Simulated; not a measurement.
# Bi2PrBrO4, r2SCAN +U: a self-consistent calculation at fixed positions

Program: an electronic-structure code (development build), plane waves with its own PAW datasets. The cell is strained, with displaced atoms. It was generated, and needn't be a real material.

## Input

Lengths are in Å, energies in eV and positions fractional. Keys for the starting density, mixing and convergence are left out.

```yaml
crystal:
  lattice:
    - [3.933768, -0.00998, -0.037588]
    - [-0.00998, 3.926013, -0.026851]
    - [-0.088121, -0.062949, 9.230356]
  atoms:
    - { symbol: Bi, position: [0.502804, 0.500853, 0.727023] }
    - { symbol: Bi, position: [0.488373, 0.49975, 0.275773] }
    - { symbol: Pr, position: [0.990967, 0.989237, 0.99959] }
    - { symbol: Br, position: [0.988075, 0.005761, 0.495561] }
    - { symbol: O, position: [0.512398, 0.003329, 0.837922] }
    - { symbol: O, position: [0.001429, 0.492727, 0.838785] }
    - { symbol: O, position: [0.501151, 0.995202, 0.157389] }
    - { symbol: O, position: [0.998355, 0.498476, 0.161816] }
kpoints:
  mp_grid: { grid: [5, 5, 2], shift: [0.0, 0.0, 0.0] }
magnetization:
  spin_polarized: false
scf:
  occupations: { method: gaussian, width: 0.013 }
hamiltonian:
  pseudopotentials: { kind: paw }
  xc: r2scan
  hubbard:
    projectors: all-electron-ortho-atomic
    sites:
      - { species: Pr, l: f, u_eff: 4.2 }
      - { species: O, l: p, u_eff: 4.72 }
basis:
  ecutwfc: 500
```

## Result

- Free energy: -36834.8048 eV per cell, -4604.3506 eV per atom (its zero depends on the PAW datasets)
- Energy extrapolated to zero smearing: -36834.8048 eV per cell
- Valence electrons: 74
- k-points at the start of the run: 26
- Spin: not polarised

Electrons near each atom are the smooth valence density's integral over a sphere (radii in Å: Bi 1.40, Pr 1.40, Br 1.40, O 0.95). The spheres may overlap, only waves up to 11 Å⁻¹ are summed, and the values aren't ionic charges.

| Atom | Electrons |
|---|---|
| Bi 1 | 12.67 |
| Bi 2 | 12.64 |
| Pr 3 | 10.31 |
| Br 4 | 6.10 |
| O 5 | 5.81 |
| O 6 | 5.81 |
| O 7 | 5.79 |
| O 8 | 5.80 |

Eigenvalues of the Hubbard occupation matrices (for one spin):

- Pr 3 4f: 0.01 0.01 0.01 0.01 0.01 0.03 1.00
- O 5 2p: 0.79 0.87 0.90
- O 6 2p: 0.79 0.87 0.90
- O 7 2p: 0.79 0.86 0.90
- O 8 2p: 0.79 0.87 0.90

Long-wave Fourier components of the smooth valence density, as its integral over the cell times exp(-iG·r), in electrons:

| h k l | d, Å | Re | Im |
|---|---|---|---|
| 0 0 1 | 9.228 | 13.5 | -0.04 |
| 0 0 2 | 4.614 | -16.7 | 0.55 |
| 1 0 0 | 3.933 | -7.65 | 0.66 |
| 0 1 0 | 3.926 | -7.69 | 0.15 |
| 1 0 -1 | 3.643 | 7.11 | 0.64 |
| 0 1 -1 | 3.630 | 5.94 | 0.51 |
| 0 1 1 | 3.595 | 6.51 | 0.47 |
| 1 0 1 | 3.594 | 5.01 | 0.20 |
| 0 0 3 | 3.076 | -8.61 | -0.76 |
| 1 0 -2 | 3.022 | 23.4 | 0.68 |
| 0 1 -2 | 3.010 | 23.3 | 0.54 |
| 0 1 2 | 2.970 | 23.6 | 0.15 |
| 1 0 2 | 2.965 | 22.8 | 0.82 |
| 1 -1 0 | 2.786 | 4.35 | 1.30 |

This state isn't known to be the ground state.
